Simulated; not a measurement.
# PbY3, r2SCAN: a self-consistent calculation at fixed positions

Program: an electronic-structure code (development build), plane waves with its own PAW datasets. The cell is a known structure type with other elements put in, then strained and with its atoms displaced. It was generated, and needn't be a real material.

## Input

Lengths are in Å, energies in eV and positions fractional. Keys for the starting density, mixing and convergence are left out.

```yaml
crystal:
  lattice:
    - [4.743091, -0.080716, -0.094957]
    - [-0.080716, 4.747605, 0.108147]
    - [-0.094957, 0.108147, 4.754833]
  atoms:
    - { symbol: Pb, position: [0.006869, 0.032626, 0.00018] }
    - { symbol: "Y", position: [0.939228, 0.492742, 0.470832] }
    - { symbol: "Y", position: [0.504304, 0.988289, 0.523694] }
    - { symbol: "Y", position: [0.487006, 0.516574, 0.012025] }
kpoints:
  mp_grid: { grid: [4, 4, 4], shift: [0.5, 0.0, 0.5] }
magnetization:
  spin_polarized: false
scf:
  occupations: { method: fermi_dirac }
  lower_state_search: "off"
hamiltonian:
  pseudopotentials: { kind: paw }
  xc: r2scan
basis:
  ecutwfc: 500
```

## Result

- Free energy: -23500.8447 eV per cell, -5875.2112 eV per atom (its zero depends on the PAW datasets)
- Energy extrapolated to zero smearing: -23500.7601 eV per cell
- Valence electrons: 47
- k-points at the start of the run: 32
- Spin: not polarised

Electrons near each atom are the smooth valence density's integral over a sphere (radii in Å: Pb 1.40, Y 1.40). The spheres may overlap, only waves up to 11 Å⁻¹ are summed, and the values aren't ionic charges.

| Atom | Electrons |
|---|---|
| Pb 1 | 12.24 |
| Y 2 | 9.01 |
| Y 3 | 8.99 |
| Y 4 | 9.00 |

Long-wave Fourier components of the smooth valence density, as its integral over the cell times exp(-iG·r), in electrons:

| h k l | d, Å | Re | Im |
|---|---|---|---|
| 0 0 1 | 4.748 | 3.00 | -0.89 |
| 0 1 0 | 4.742 | 2.59 | -1.16 |
| 1 0 0 | 4.738 | 2.23 | 2.04 |
| 0 1 1 | 3.433 | 2.42 | 1.13 |
| 1 0 -1 | 3.421 | 2.78 | -1.76 |
| 1 -1 0 | 3.408 | 2.79 | 1.11 |
| 1 1 0 | 3.298 | 2.88 | -4.80 |
| 1 0 1 | 3.291 | 3.41 | -4.47 |
| 0 1 -1 | 3.283 | 2.54 | -3.56 |
| 1 -1 -1 | 2.851 | 21.5 | 3.40 |
| 1 1 1 | 2.714 | 19.4 | 0.06 |
| 1 1 -1 | 2.704 | 19.9 | 0.62 |
| 1 -1 1 | 2.693 | 19.4 | 2.70 |
| 0 0 2 | 2.374 | 16.6 | -0.30 |

This state isn't known to be the ground state.
